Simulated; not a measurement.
# Ca2Bi2Se8, r2SCAN: a self-consistent calculation at fixed positions

Program: an electronic-structure code (development build), plane waves with its own PAW datasets. The cell is a known structure type with other elements put in, then strained and with its atoms displaced. It was generated, and needn't be a real material.

## Input

Lengths are in Å, energies in eV and positions fractional. Keys for the starting density, mixing and convergence are left out.

```yaml
crystal:
  lattice:
    - [-0.028082, 6.704574, -0.030123]
    - [6.826794, -0.028082, 0.152094]
    - [3.2534, 3.367154, -6.273341]
  atoms:
    - { symbol: Ca, position: [0.26049, 0.241393, 0.474686] }
    - { symbol: Ca, position: [0.755139, 0.765503, 0.4823] }
    - { symbol: Bi, position: [0.488641, 0.003796, 0.01086] }
    - { symbol: Bi, position: [0.013691, 0.50348, 0.018456] }
    - { symbol: Se, position: [0.814391, 0.316009, 0.747241] }
    - { symbol: Se, position: [0.282163, 0.458031, 0.764542] }
    - { symbol: Se, position: [0.431047, 0.931088, 0.74426] }
    - { symbol: Se, position: [0.923979, 0.764056, 0.781957] }
    - { symbol: Se, position: [0.69267, 0.559995, 0.261629] }
    - { symbol: Se, position: [0.19985, 0.675871, 0.259632] }
    - { symbol: Se, position: [0.045273, 0.192881, 0.267954] }
    - { symbol: Se, position: [0.586435, 0.046448, 0.23543] }
kpoints:
  mp_grid: { grid: [3, 3, 3], shift: [0.0, 0.5, 0.0] }
magnetization:
  spin_polarized: false
scf:
  occupations: { method: fermi_dirac }
  lower_state_search: "off"
hamiltonian:
  pseudopotentials: { kind: paw }
  xc: r2scan
basis:
  ecutwfc: 500
```

## Result

- Free energy: -72287.2239 eV per cell, -6023.9353 eV per atom (its zero depends on the PAW datasets)
- Energy extrapolated to zero smearing: -72287.1170 eV per cell
- Valence electrons: 178
- k-points at the start of the run: 14
- Spin: not polarised

Electrons near each atom are the smooth valence density's integral over a sphere (radii in Å: Ca 1.40, Bi 1.40, Se 1.40). The spheres may overlap, only waves up to 11 Å⁻¹ are summed, and the values aren't ionic charges.

| Atom | Electrons |
|---|---|
| Ca 1 | 8.47 |
| Ca 2 | 8.52 |
| Bi 3 | 13.20 |
| Bi 4 | 13.53 |
| Se 5 | 15.08 |
| Se 6 | 15.42 |
| Se 7 | 15.11 |
| Se 8 | 15.24 |
| Se 9 | 15.26 |
| Se 10 | 15.20 |
| Se 11 | 15.35 |
| Se 12 | 15.39 |

Long-wave Fourier components of the smooth valence density, as its integral over the cell times exp(-iG·r), in electrons:

| h k l | d, Å | Re | Im |
|---|---|---|---|
| 0 0 1 | 6.329 | 9.47 | -4.70 |
| 0 1 0 | 6.122 | -5.11 | 3.96 |
| 1 0 1 | 5.946 | 3.20 | -0.16 |
| 1 0 0 | 5.903 | 3.09 | 0.99 |
| 0 1 1 | 5.895 | -3.45 | -1.40 |
| 1 -1 0 | 4.801 | -30.3 | 5.99 |
| 1 1 1 | 4.763 | -22.4 | 4.09 |
| 1 -1 1 | 3.897 | -26.9 | -5.65 |
| 1 1 0 | 3.853 | -36.4 | -0.01 |
| 1 1 2 | 3.760 | -30.4 | 4.85 |
| 1 -1 -1 | 3.757 | -35.9 | 2.99 |
| 0 1 -1 | 3.663 | 2.10 | 5.40 |
| 1 0 2 | 3.585 | -0.34 | 4.45 |
| 1 0 -1 | 3.557 | -2.30 | -1.45 |

This state isn't known to be the ground state.
